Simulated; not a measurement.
# CrRb2F6, r2SCAN +U: a self-consistent calculation at fixed positions

Program: an electronic-structure code (development build), plane waves with its own PAW datasets. The cell matches entry 1541454 of the Crystallography Open Database, at 1.010 times its volume per atom.

## Input

Lengths are in Å, energies in eV and positions fractional. Keys for the starting density, mixing and convergence are left out.

```yaml
crystal:
  lattice:
    - [0.0, 4.27588, 4.27588]
    - [4.27588, 0.0, 4.27588]
    - [4.27588, 4.27588, 0.0]
  atoms:
    - { symbol: Cr, position: [0.0, 0.0, 0.0] }
    - { symbol: Rb, position: [0.25, 0.25, 0.25] }
    - { symbol: Rb, position: [0.75, 0.75, 0.75] }
    - { symbol: F, position: [0.798, 0.202, 0.202] }
    - { symbol: F, position: [0.202, 0.798, 0.202] }
    - { symbol: F, position: [0.202, 0.798, 0.798] }
    - { symbol: F, position: [0.798, 0.202, 0.798] }
    - { symbol: F, position: [0.202, 0.202, 0.798] }
    - { symbol: F, position: [0.798, 0.798, 0.202] }
kpoints:
  mp_grid: { grid: [4, 4, 4], shift: [0.0, 0.0, 0.0] }
magnetization:
  spin_polarized: true
scf:
  occupations: { method: methfessel_paxton, width: 0.1203 }
hamiltonian:
  pseudopotentials: { kind: paw }
  xc: r2scan
  hubbard:
    projectors: all-electron-ortho-atomic
    sites: [{ species: Cr, l: d, u: 6.17, j: 0.71 }]
    double_counting: amf
basis:
  ecutwfc: 500
```

## Result

- Free energy: -14808.0644 eV per cell, -1645.3405 eV per atom (its zero depends on the PAW datasets)
- Energy extrapolated to zero smearing: -14808.0644 eV per cell
- Valence electrons: 74
- k-points at the start of the run: 36 (the crystal's symmetry wasn't imposed)
- Spin: collinear
- Total spin moment of the cell: about 0.0 μB

Electrons near each atom are the smooth valence density's integral over a sphere (radii in Å: Cr 1.40, Rb 1.40, F 0.96). The spheres may overlap, only waves up to 11 Å⁻¹ are summed, and the values aren't ionic charges. The spin moments are the program's own, from other spheres that don't overlap.

| Atom | Electrons | Spin moment, μB |
|---|---|---|
| Cr 1 | 17.11 | 0.00 |
| Rb 2 | 7.45 | 0.00 |
| Rb 3 | 7.45 | 0.00 |
| F 4 | 6.81 | -0.02 |
| F 5 | 6.81 | 0.01 |
| F 6 | 6.81 | -0.02 |
| F 7 | 6.81 | 0.01 |
| F 8 | 6.81 | 0.01 |
| F 9 | 6.81 | 0.01 |

Eigenvalues of the Hubbard occupation matrices (spin up; spin down):

- Cr 1 3d: 0.15 0.22 0.31 0.34 0.97; 0.14 0.22 0.32 0.34 0.97

Long-wave Fourier components of the smooth valence density, as its integral over the cell times exp(-iG·r), in electrons:

| h k l | d, Å | Re | Im |
|---|---|---|---|
| 0 0 1 | 4.937 | 23.0 | 0.00 |
| 0 1 0 | 4.937 | 23.0 | 0.00 |
| 1 0 0 | 4.937 | 23.0 | 0.00 |
| 1 1 1 | 4.937 | 23.0 | 0.00 |
| 0 1 1 | 4.276 | 14.0 | 0.00 |
| 1 0 1 | 4.276 | 14.0 | 0.00 |
| 1 1 0 | 4.276 | 14.0 | 0.00 |
| 0 1 -1 | 3.023 | 10.4 | 0.00 |
| 1 0 -1 | 3.023 | 10.4 | 0.00 |
| 1 1 2 | 3.023 | 10.4 | 0.00 |
| 1 2 1 | 3.023 | 10.4 | 0.00 |
| 1 -1 0 | 3.023 | 10.4 | 0.00 |
| 2 1 1 | 3.023 | 10.4 | 0.00 |
| 0 1 2 | 2.579 | 6.28 | 0.00 |

This state isn't known to be the ground state.
